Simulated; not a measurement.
# Cl, PBE: a self-consistent calculation at fixed positions

Program: an electronic-structure code (development build), plane waves with its own PAW datasets. The system is an isolated atom, molecule or cluster in a periodic box.

## Input

Lengths are in Å, energies in eV and positions fractional. Keys for the starting density, mixing and convergence are left out.

```yaml
crystal:
  lattice:
    - [8.496336, 0.0, 0.0]
    - [0.0, 6.571039, 0.0]
    - [0.0, 0.0, 5.917497]
  atoms:
    - { symbol: Cl, position: [0.455037, 0.246003, 0.862055] }
kpoints:
  mp_grid: { grid: [1, 1, 1], shift: [0.0, 0.0, 0.0] }
magnetization:
  spin_polarized: false
scf:
  occupations: { method: fermi_dirac }
  lower_state_search: "off"
hamiltonian:
  pseudopotentials: { kind: paw }
  xc: pbe
basis:
  ecutwfc: 420
```

## Result

- Free energy: -1077.9316 eV per cell, -1077.9316 eV per atom (its zero depends on the PAW datasets)
- Energy extrapolated to zero smearing: -1077.7964 eV per cell
- Valence electrons: 7
- k-points at the start of the run: 1
- Spin: not polarised

Electrons near each atom are the smooth valence density's integral over a sphere (radii in Å: Cl 1.28). The spheres may overlap, only waves up to 11 Å⁻¹ are summed, and the values aren't ionic charges.

| Atom | Electrons |
|---|---|
| Cl 1 | 5.82 |

Long-wave Fourier components of the smooth valence density, as its integral over the cell times exp(-iG·r), in electrons:

| h k l | d, Å | Re | Im |
|---|---|---|---|
| 1 0 0 | 8.496 | -6.12 | -1.78 |
| 0 1 0 | 6.571 | 0.15 | -5.98 |
| 0 0 1 | 5.918 | 3.74 | 4.41 |
| 1 1 0 | 5.198 | -1.65 | 5.20 |
| 1 -1 0 | 5.198 | 1.39 | -5.28 |
| 1 0 1 | 4.856 | -2.16 | -4.81 |
| 1 0 -1 | 4.856 | -4.40 | 2.91 |
| 0 1 1 | 4.397 | 3.87 | -3.12 |
| 0 1 -1 | 4.397 | -3.70 | -3.31 |
| 2 0 0 | 4.248 | 4.08 | 2.59 |
| 1 1 1 | 3.905 | -4.19 | 1.75 |
| 1 1 -1 | 3.905 | 2.41 | 3.85 |
| 1 -1 1 | 3.905 | 4.09 | -1.96 |
| 1 -1 -1 | 3.905 | -2.60 | -3.72 |

This state isn't known to be the ground state.
